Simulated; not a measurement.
# HgAg2I4, PBE: a self-consistent calculation at fixed positions

Program: an electronic-structure code (development build), plane waves with its own PAW datasets. The cell is strained, with displaced atoms. It was generated, and needn't be a real material.

## Input

Lengths are in Å, energies in eV and positions fractional. Keys for the starting density, mixing and convergence are left out.

```yaml
crystal:
  lattice:
    - [6.229494, 0.056673, 0.099331]
    - [0.056673, 6.225181, -0.098561]
    - [0.099331, -0.098561, 6.263282]
  atoms:
    - { symbol: Hg, position: [0.984122, 0.964295, 0.002026] }
    - { symbol: Ag, position: [0.964102, 0.484302, 0.501343] }
    - { symbol: Ag, position: [0.535091, 0.967654, 0.560928] }
    - { symbol: I, position: [0.269793, 0.239112, 0.190705] }
    - { symbol: I, position: [0.2448, 0.742529, 0.759467] }
    - { symbol: I, position: [0.66487, 0.689611, 0.190312] }
    - { symbol: I, position: [0.732933, 0.238756, 0.777258] }
kpoints:
  mp_grid: { grid: [3, 3, 3], shift: [0.5, 0.5, 0.0] }
magnetization:
  spin_polarized: false
scf:
  occupations: { method: fermi_dirac }
  lower_state_search: "off"
hamiltonian:
  pseudopotentials: { kind: paw }
  xc: pbe
basis:
  ecutwfc: 420
```

## Result

- Free energy: -59046.9810 eV per cell, -8435.2830 eV per atom (its zero depends on the PAW datasets)
- Energy extrapolated to zero smearing: -59046.9809 eV per cell
- Valence electrons: 126
- k-points at the start of the run: 14
- Spin: not polarised

Electrons near each atom are the smooth valence density's integral over a sphere (radii in Å: Hg 1.40, Ag 1.40, I 1.40). The spheres may overlap, only waves up to 11 Å⁻¹ are summed, and the values aren't ionic charges.

| Atom | Electrons |
|---|---|
| Hg 1 | 18.67 |
| Ag 2 | 17.93 |
| Ag 3 | 18.11 |
| I 4 | 15.08 |
| I 5 | 15.21 |
| I 6 | 15.06 |
| I 7 | 15.20 |

Long-wave Fourier components of the smooth valence density, as its integral over the cell times exp(-iG·r), in electrons:

| h k l | d, Å | Re | Im |
|---|---|---|---|
| 0 0 1 | 6.258 | -1.05 | 8.04 |
| 1 0 0 | 6.226 | 7.06 | 7.22 |
| 0 1 0 | 6.222 | 12.8 | 4.64 |
| 1 0 1 | 4.487 | 8.69 | -3.22 |
| 0 1 -1 | 4.485 | 17.6 | -8.97 |
| 1 1 0 | 4.444 | -10.5 | -5.94 |
| 1 -1 0 | 4.360 | -14.1 | 1.68 |
| 1 0 -1 | 4.345 | 13.9 | -5.22 |
| 0 1 1 | 4.343 | 13.1 | 9.62 |
| 1 -1 1 | 3.655 | 43.8 | -55.5 |
| 1 1 1 | 3.623 | 24.9 | 41.0 |
| 1 1 -1 | 3.623 | 46.9 | -28.7 |
| 1 -1 -1 | 3.504 | 47.3 | 43.0 |
| 0 0 2 | 3.129 | -0.30 | -19.1 |

This state isn't known to be the ground state.
